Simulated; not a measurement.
# Zn2Na2Pb2, r2SCAN with spin-orbit coupling: a self-consistent calculation at fixed positions

Program: an electronic-structure code (development build), plane waves with its own PAW datasets. The cell is a known structure type with other elements put in, at an estimated volume. It was generated, and needn't be a real material.

## Input

Lengths are in Å, energies in eV and positions fractional. Keys for the starting density, mixing and convergence are left out.

```yaml
crystal:
  lattice:
    - [4.512743, 0.0, 0.0]
    - [0.0, 4.512743, 0.0]
    - [0.0, 0.0, 7.612712]
  atoms:
    - { symbol: Zn, position: [0.75, 0.25, 0.5] }
    - { symbol: Zn, position: [0.25, 0.75, 0.5] }
    - { symbol: Na, position: [0.25, 0.25, 0.153] }
    - { symbol: Na, position: [0.75, 0.75, 0.847] }
    - { symbol: Pb, position: [0.25, 0.25, 0.721] }
    - { symbol: Pb, position: [0.75, 0.75, 0.279] }
kpoints:
  mp_grid: { grid: [4, 4, 3], shift: [0.5, 0.5, 0.0] }
magnetization:
  noncollinear: true
  spin_orbit: true
scf:
  occupations: { method: fermi_dirac, width: 0.0171 }
hamiltonian:
  pseudopotentials: { kind: paw_fr }
  xc: r2scan
basis:
  ecutwfc: 500
```

## Result

- Free energy: -33399.7163 eV per cell, -5566.6194 eV per atom (its zero depends on the PAW datasets)
- Energy extrapolated to zero smearing: -33399.7163 eV per cell
- Valence electrons: 70
- k-points at the start of the run: 6
- Spin: spinor wavefunctions, with every site's spin moment under 0.01 μB

Electrons near each atom are the smooth valence density's integral over a sphere (radii in Å: Zn 1.40, Na 1.40, Pb 1.40). The spheres may overlap, only waves up to 11 Å⁻¹ are summed, and the values aren't ionic charges.

| Atom | Electrons |
|---|---|
| Zn 1 | 11.13 |
| Zn 2 | 11.13 |
| Na 3 | 8.21 |
| Na 4 | 8.21 |
| Pb 5 | 12.18 |
| Pb 6 | 12.18 |

Long-wave Fourier components of the smooth valence density, as its integral over the cell times exp(-iG·r), in electrons:

| h k l | d, Å | Re | Im |
|---|---|---|---|
| 0 0 1 | 7.613 | -17.4 | 0.00 |
| 0 1 1 | 3.882 | 6.70 | 0.00 |
| 0 1 -1 | 3.882 | -6.70 | 0.00 |
| 1 0 1 | 3.882 | 6.70 | 0.00 |
| 1 0 -1 | 3.882 | -6.70 | 0.00 |
| 0 0 2 | 3.806 | -3.51 | 0.00 |
| 1 1 0 | 3.191 | -12.2 | 0.00 |
| 1 -1 0 | 3.191 | 12.2 | 0.00 |
| 1 1 1 | 2.943 | -21.6 | 0.00 |
| 1 1 -1 | 2.943 | -21.6 | 0.00 |
| 1 -1 1 | 2.943 | 21.6 | 0.00 |
| 1 -1 -1 | 2.943 | 21.6 | 0.00 |
| 0 1 2 | 2.910 | -17.4 | 0.00 |
| 0 1 -2 | 2.910 | 17.4 | 0.00 |

This state isn't known to be the ground state.
